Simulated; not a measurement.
# Mn2Br6Cs2, PBE: a self-consistent calculation at fixed positions

Program: an electronic-structure code (development build), plane waves with its own PAW datasets. The cell is disordered. It was generated, and needn't be a real material.

## Input

Lengths are in Å, energies in eV and positions fractional. Keys for the starting density, mixing and convergence are left out.

```yaml
crystal:
  lattice:
    - [7.080467, -0.486903, -0.793618]
    - [-0.789765, 7.811718, 0.916069]
    - [0.497248, -0.622253, 6.134844]
  atoms:
    - { symbol: Mn, position: [0.573146, 0.971776, 0.518847] }
    - { symbol: Mn, position: [0.055683, 0.89481, 0.831461] }
    - { symbol: Br, position: [0.258884, 0.576846, 0.037044] }
    - { symbol: Br, position: [0.148912, 0.833451, 0.284609] }
    - { symbol: Br, position: [0.994138, 0.232113, 0.092974] }
    - { symbol: Br, position: [0.767323, 0.632156, 0.091164] }
    - { symbol: Br, position: [0.230788, 0.142194, 0.509134] }
    - { symbol: Br, position: [0.511227, 0.623559, 0.694702] }
    - { symbol: Cs, position: [0.936749, 0.459018, 0.583958] }
    - { symbol: Cs, position: [0.488481, 0.208162, 0.015186] }
kpoints:
  mp_grid: { grid: [3, 3, 3], shift: [0.0, 0.0, 0.0] }
magnetization:
  spin_polarized: false
scf:
  occupations: { method: fermi_dirac }
  lower_state_search: "off"
hamiltonian:
  pseudopotentials: { kind: paw }
  xc: pbe
basis:
  ecutwfc: 420
```

## Result

- Free energy: -35833.6197 eV per cell, -3583.3620 eV per atom (its zero depends on the PAW datasets)
- Energy extrapolated to zero smearing: -35833.0809 eV per cell
- Valence electrons: 90
- k-points at the start of the run: 14
- Spin: not polarised

Electrons near each atom are the smooth valence density's integral over a sphere (radii in Å: Mn 1.40, Br 1.40, Cs 1.40). The spheres may overlap, only waves up to 11 Å⁻¹ are summed, and the values aren't ionic charges.

| Atom | Electrons |
|---|---|
| Mn 1 | 13.69 |
| Mn 2 | 13.66 |
| Br 3 | 5.98 |
| Br 4 | 5.96 |
| Br 5 | 6.02 |
| Br 6 | 6.01 |
| Br 7 | 6.00 |
| Br 8 | 5.97 |
| Cs 9 | 6.70 |
| Cs 10 | 6.69 |

Long-wave Fourier components of the smooth valence density, as the integral over the cell of the density times exp(-iG·r), in electrons:

| h k l | d, Å | Re | Im |
|---|---|---|---|
| 0 1 0 | 7.777 | 13.0 | 8.23 |
| 1 0 0 | 7.024 | 4.72 | -6.43 |
| 0 0 1 | 6.185 | 0.57 | 8.51 |
| 1 -1 0 | 5.750 | -2.53 | -8.32 |
| 0 1 1 | 4.848 | -16.3 | 4.58 |
| 0 1 -1 | 4.833 | -4.54 | -3.98 |
| 1 1 0 | 4.802 | -2.49 | -1.38 |
| 1 0 -1 | 4.695 | 12.2 | -6.30 |
| 1 0 1 | 4.590 | 11.8 | -2.94 |
| 1 -1 -1 | 4.256 | 9.58 | -15.1 |
| 1 -1 1 | 4.168 | 15.4 | -3.45 |
| 0 2 0 | 3.888 | 9.00 | 2.23 |
| 1 1 -1 | 3.818 | 20.0 | 0.73 |
| 1 1 1 | 3.768 | 17.7 | 12.7 |

This state isn't known to be the ground state. Spin polarisation was switched off, and a magnetic state may lie much lower.
